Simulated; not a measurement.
# BaSm2CoO5, RPBE: a self-consistent calculation at fixed positions

Program: an electronic-structure code (development build), plane waves with its own PAW datasets. The cell is a slab in vacuum. It was generated, and needn't be a real material.

## Input

Lengths are in Å, energies in eV and positions fractional. Keys for the starting density, mixing and convergence are left out.

```yaml
crystal:
  lattice:
    - [6.65199, 0.0, 0.0]
    - [-2.753219, 5.250905, 0.0]
    - [0.0, 0.0, 15.835289]
  atoms:
    - { symbol: Ba, position: [0.167609, 0.070133, 0.202972] }
    - { symbol: Sm, position: [0.597439, 0.260107, 0.029212], spin: 5.0 }
    - { symbol: Sm, position: [0.514588, 0.784689, 0.1644], spin: 5.0 }
    - { symbol: Co, position: [0.095187, 0.564189, 0.090918], spin: 3.0 }
    - { symbol: O, position: [0.184205, 0.612899, 0.210987] }
    - { symbol: O, position: [0.350453, 0.435464, 0.056055] }
    - { symbol: O, position: [0.331025, 0.868424, 0.054781] }
    - { symbol: O, position: [0.805078, 0.62995, 0.116016] }
    - { symbol: O, position: [0.80622, 0.169102, 0.121357] }
kpoints:
  mp_grid: { grid: [3, 4, 1], shift: [0.0, 0.5, 0.0] }
magnetization:
  spin_polarized: true
scf:
  occupations: { method: methfessel_paxton, width: 0.0131 }
hamiltonian:
  pseudopotentials: { kind: paw }
  xc: rpbe
basis:
  ecutwfc: 420
```

## Result

- Free energy: -30449.8876 eV per cell, -3383.3208 eV per atom (its zero depends on the PAW datasets)
- Energy extrapolated to zero smearing: -30449.8877 eV per cell
- Valence electrons: 89
- k-points at the start of the run: 6
- Spin: collinear
- Total spin moment of the cell: about 7.0 μB

Electrons near each atom are the smooth valence density's integral over a sphere (radii in Å: Ba 1.40, Sm 1.40, Co 1.39, O 0.95). The spheres may overlap, only waves up to 11 Å⁻¹ are summed, and the values aren't ionic charges. The spin moments are the program's own, from other spheres that don't overlap.

| Atom | Electrons | Spin moment, μB |
|---|---|---|
| Ba 1 | 7.33 | 0.01 |
| Sm 2 | 13.86 | 5.08 |
| Sm 3 | 14.00 | 4.93 |
| Co 4 | 16.68 | -2.35 |
| O 5 | 5.65 | -0.20 |
| O 6 | 5.53 | -0.23 |
| O 7 | 5.69 | -0.21 |
| O 8 | 5.52 | -0.27 |
| O 9 | 5.59 | -0.18 |

Long-wave Fourier components of the smooth valence density, as its integral over the cell times exp(-iG·r), in electrons:

| h k l | d, Å | Re | Im |
|---|---|---|---|
| 0 0 1 | 15.835 | 61.8 | -52.4 |
| 0 0 2 | 7.918 | 11.3 | -59.4 |
| 1 0 0 | 5.891 | -7.33 | -10.4 |
| 1 0 1 | 5.521 | -16.6 | -3.61 |
| 1 0 -1 | 5.521 | 1.31 | -3.55 |
| 1 -1 0 | 5.341 | -24.4 | 4.26 |
| 0 0 3 | 5.278 | -14.4 | -32.5 |
| 0 1 0 | 5.251 | -12.9 | 7.78 |
| 1 -1 1 | 5.061 | -11.1 | 10.3 |
| 1 -1 -1 | 5.061 | -29.3 | -12.8 |
| 0 1 1 | 4.984 | -0.17 | 5.70 |
| 0 1 -1 | 4.984 | -24.4 | -4.76 |
| 1 0 2 | 4.726 | -12.1 | 5.38 |
| 1 0 -2 | 4.726 | -2.53 | 4.60 |

This state isn't known to be the ground state. An open f shell has many self-consistent states, and a run often ends in a higher one.
